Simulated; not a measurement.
# F6ZnHf, r2SCAN: a self-consistent calculation at fixed positions

Program: an electronic-structure code (development build), plane waves with its own PAW datasets. The cell is disordered. It was generated, and needn't be a real material.

## Input

Lengths are in Å, energies in eV and positions fractional. Keys for the starting density, mixing and convergence are left out.

```yaml
crystal:
  lattice:
    - [6.409506, 1.02624, -0.77549]
    - [-0.505023, 4.6181, 0.241774]
    - [1.197442, -0.093448, 4.751307]
  atoms:
    - { symbol: F, position: [0.975174, 0.009869, 0.780087] }
    - { symbol: F, position: [0.119694, 0.211812, 0.424449] }
    - { symbol: F, position: [0.687984, 0.15751, 0.659558] }
    - { symbol: F, position: [0.964326, 0.828977, 0.3796] }
    - { symbol: F, position: [0.752988, 0.073392, 0.175661] }
    - { symbol: F, position: [0.44011, 0.162157, 0.020612] }
    - { symbol: Zn, position: [0.784487, 0.568004, 0.994514] }
    - { symbol: Hf, position: [0.384163, 0.690793, 0.578559] }
kpoints:
  mp_grid: { grid: [3, 4, 4], shift: [0.0, 0.5, 0.0] }
magnetization:
  spin_polarized: false
scf:
  occupations: { method: fermi_dirac }
  lower_state_search: "off"
hamiltonian:
  pseudopotentials: { kind: paw }
  xc: r2scan
basis:
  ecutwfc: 500
```

## Result

- Free energy: -23901.4384 eV per cell, -2987.6798 eV per atom (its zero depends on the PAW datasets)
- Energy extrapolated to zero smearing: -23901.2994 eV per cell
- Valence electrons: 80
- k-points at the start of the run: 24
- Spin: not polarised

Electrons near each atom are the smooth valence density's integral over a sphere (radii in Å: F 0.96, Zn 1.40, Hf 1.40). The spheres may overlap, only waves up to 11 Å⁻¹ are summed, and the values aren't ionic charges.

| Atom | Electrons |
|---|---|
| F 1 | 6.49 |
| F 2 | 6.50 |
| F 3 | 6.53 |
| F 4 | 6.51 |
| F 5 | 6.50 |
| F 6 | 6.53 |
| Zn 7 | 10.41 |
| Hf 8 | 23.04 |

Long-wave Fourier components of the smooth valence density, as its integral over the cell times exp(-iG·r), in electrons:

| h k l | d, Å | Re | Im |
|---|---|---|---|
| 1 0 0 | 6.483 | -5.32 | 3.63 |
| 0 0 1 | 4.864 | -12.0 | 8.05 |
| 0 1 0 | 4.648 | 7.07 | 8.76 |
| 1 0 1 | 4.140 | 7.79 | 12.7 |
| 1 1 0 | 3.857 | 17.8 | -1.05 |
| 1 -1 0 | 3.703 | 0.61 | 9.60 |
| 1 0 -1 | 3.682 | -1.06 | 28.6 |
| 0 1 -1 | 3.361 | 5.33 | -11.0 |
| 0 1 1 | 3.360 | -6.23 | -16.1 |
| 2 0 0 | 3.241 | -0.45 | 19.9 |
| 1 1 1 | 3.134 | -15.5 | 17.7 |
| 1 -1 1 | 3.050 | -4.73 | -30.1 |
| 1 1 -1 | 2.921 | -26.3 | -9.83 |
| 2 0 1 | 2.863 | -15.0 | 1.07 |

This state isn't known to be the ground state.
